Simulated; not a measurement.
# KInS2O8, r2SCAN: a self-consistent calculation at fixed positions

Program: an electronic-structure code (development build), plane waves with its own PAW datasets. The cell is a known structure type with other elements put in, at an estimated volume. It was generated, and needn't be a real material.

## Input

Lengths are in Å, energies in eV and positions fractional. Keys for the starting density, mixing and convergence are left out.

```yaml
crystal:
  lattice:
    - [4.879942, 0.0, 0.0]
    - [-2.439971, 4.226159, 0.0]
    - [0.0, 0.0, 8.254216]
  atoms:
    - { symbol: K, position: [0.0, 0.0, 0.0] }
    - { symbol: In, position: [0.0, 0.0, 0.5] }
    - { symbol: S, position: [0.3333, 0.6667, 0.222] }
    - { symbol: S, position: [0.6667, 0.3333, 0.778] }
    - { symbol: O, position: [0.3333, 0.6667, 0.016] }
    - { symbol: O, position: [0.6667, 0.3333, 0.984] }
    - { symbol: O, position: [0.328, 0.344, 0.317] }
    - { symbol: O, position: [0.656, 0.984, 0.317] }
    - { symbol: O, position: [0.016, 0.672, 0.317] }
    - { symbol: O, position: [0.344, 0.328, 0.683] }
    - { symbol: O, position: [0.984, 0.656, 0.683] }
    - { symbol: O, position: [0.672, 0.016, 0.683] }
kpoints:
  mp_grid: { grid: [4, 4, 2], shift: [0.0, 0.0, 0.0] }
magnetization:
  spin_polarized: false
scf:
  occupations: { method: fermi_dirac }
  lower_state_search: "off"
hamiltonian:
  pseudopotentials: { kind: paw }
  xc: r2scan
basis:
  ecutwfc: 500
```

## Result

- Free energy: -13505.2012 eV per cell, -1125.4334 eV per atom (its zero depends on the PAW datasets)
- Energy extrapolated to zero smearing: -13505.2011 eV per cell
- Valence electrons: 82
- k-points at the start of the run: 14
- Spin: not polarised

Electrons near each atom are the smooth valence density's integral over a sphere (radii in Å: K 1.40, In 1.40, S 1.32, O 0.95). The spheres may overlap, only waves up to 11 Å⁻¹ are summed, and the values aren't ionic charges.

| Atom | Electrons |
|---|---|
| K 1 | 7.85 |
| In 2 | 11.24 |
| S 3 | 6.41 |
| S 4 | 6.41 |
| O 5 | 5.56 |
| O 6 | 5.56 |
| O 7 | 5.61 |
| O 8 | 5.61 |
| O 9 | 5.61 |
| O 10 | 5.61 |
| O 11 | 5.61 |
| O 12 | 5.61 |

Long-wave Fourier components of the smooth valence density, as the integral over the cell of the density times exp(-iG·r), in electrons:

| h k l | d, Å | Re | Im |
|---|---|---|---|
| 0 0 1 | 8.254 | -4.50 | 0.00 |
| 0 1 0 | 4.226 | 6.75 | 0.00 |
| 1 0 0 | 4.226 | 6.75 | 0.00 |
| 1 -1 0 | 4.226 | 6.74 | 0.00 |
| 0 0 2 | 4.127 | -1.50 | 0.00 |
| 0 1 1 | 3.762 | -0.62 | 0.00 |
| 0 1 -1 | 3.762 | -15.4 | 0.00 |
| 1 0 1 | 3.762 | -15.4 | 0.00 |
| 1 0 -1 | 3.762 | -0.62 | 0.00 |
| 1 -1 1 | 3.762 | -0.63 | 0.00 |
| 1 -1 -1 | 3.762 | -15.4 | 0.00 |
| 0 1 2 | 2.953 | 11.9 | 0.00 |
| 0 1 -2 | 2.953 | 8.35 | 0.00 |
| 1 0 2 | 2.953 | 8.35 | 0.00 |

This state isn't known to be the ground state.
